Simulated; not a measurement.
# KAuF6, r2SCAN: a self-consistent calculation at fixed positions

Program: an electronic-structure code (development build), plane waves with its own PAW datasets. The cell matches entry 1510146 of the Crystallography Open Database, at 1.007 times its volume per atom.

## Input

Lengths are in Å, energies in eV and positions fractional. Keys for the starting density, mixing and convergence are left out.

```yaml
crystal:
  lattice:
    - [3.7569341, 2.16906811, 2.44414224]
    - [-3.7569341, 2.16906811, 2.44414224]
    - [0.0, -4.33813621, 2.44414224]
  atoms:
    - { symbol: K, position: [0.5, 0.5001, 0.5] }
    - { symbol: Au, position: [0.0, 0.0, 0.0] }
    - { symbol: F, position: [0.2787, 0.2787, 0.9493] }
    - { symbol: F, position: [0.9493, 0.2787, 0.2787] }
    - { symbol: F, position: [0.2787, 0.9493, 0.2787] }
    - { symbol: F, position: [0.0507, 0.7213, 0.7213] }
    - { symbol: F, position: [0.7213, 0.7213, 0.0507] }
    - { symbol: F, position: [0.7213, 0.0507, 0.7213] }
kpoints:
  mp_grid: { grid: [4, 4, 4], shift: [0.5, 0.5, 0.5] }
magnetization:
  spin_polarized: false
scf:
  occupations: { method: cold, width: 0.2249 }
  lower_state_search: "off"
hamiltonian:
  pseudopotentials: { kind: paw }
  xc: r2scan
basis:
  ecutwfc: 500
```

## Result

- Free energy: -19560.4493 eV per cell, -2445.0562 eV per atom (its zero depends on the PAW datasets)
- Energy extrapolated to zero smearing: -19560.4493 eV per cell
- Valence electrons: 70
- k-points at the start of the run: 20
- Spin: not polarised

Electrons near each atom are the smooth valence density's integral over a sphere (radii in Å: K 1.40, Au 1.40, F 0.96). The spheres may overlap, only waves up to 11 Å⁻¹ are summed, and the values aren't ionic charges.

| Atom | Electrons |
|---|---|
| K 1 | 7.81 |
| Au 2 | 18.88 |
| F 3 | 6.71 |
| F 4 | 6.71 |
| F 5 | 6.71 |
| F 6 | 6.71 |
| F 7 | 6.71 |
| F 8 | 6.71 |

Long-wave Fourier components of the smooth valence density, as the integral over the cell of the density times exp(-iG·r), in electrons:

| h k l | d, Å | Re | Im |
|---|---|---|---|
| 1 0 0 | 4.867 | 15.8 | 0.00 |
| 0 0 1 | 4.867 | 15.8 | 0.00 |
| 0 1 0 | 4.867 | 15.8 | 0.00 |
| 1 0 -1 | 3.757 | 19.7 | 0.00 |
| 0 1 -1 | 3.757 | 19.7 | 0.00 |
| 1 -1 0 | 3.757 | 19.7 | 0.00 |
| 1 1 0 | 3.194 | 9.78 | 0.00 |
| 0 1 1 | 3.194 | 9.78 | 0.00 |
| 1 0 1 | 3.194 | 9.78 | 0.00 |
| 1 1 -1 | 2.974 | 18.2 | 0.00 |
| 1 -1 -1 | 2.974 | 18.2 | 0.00 |
| 1 -1 1 | 2.974 | 18.2 | 0.00 |
| 1 1 1 | 2.444 | -23.5 | 0.00 |
| 2 0 0 | 2.433 | 2.97 | 0.00 |

This state isn't known to be the ground state.
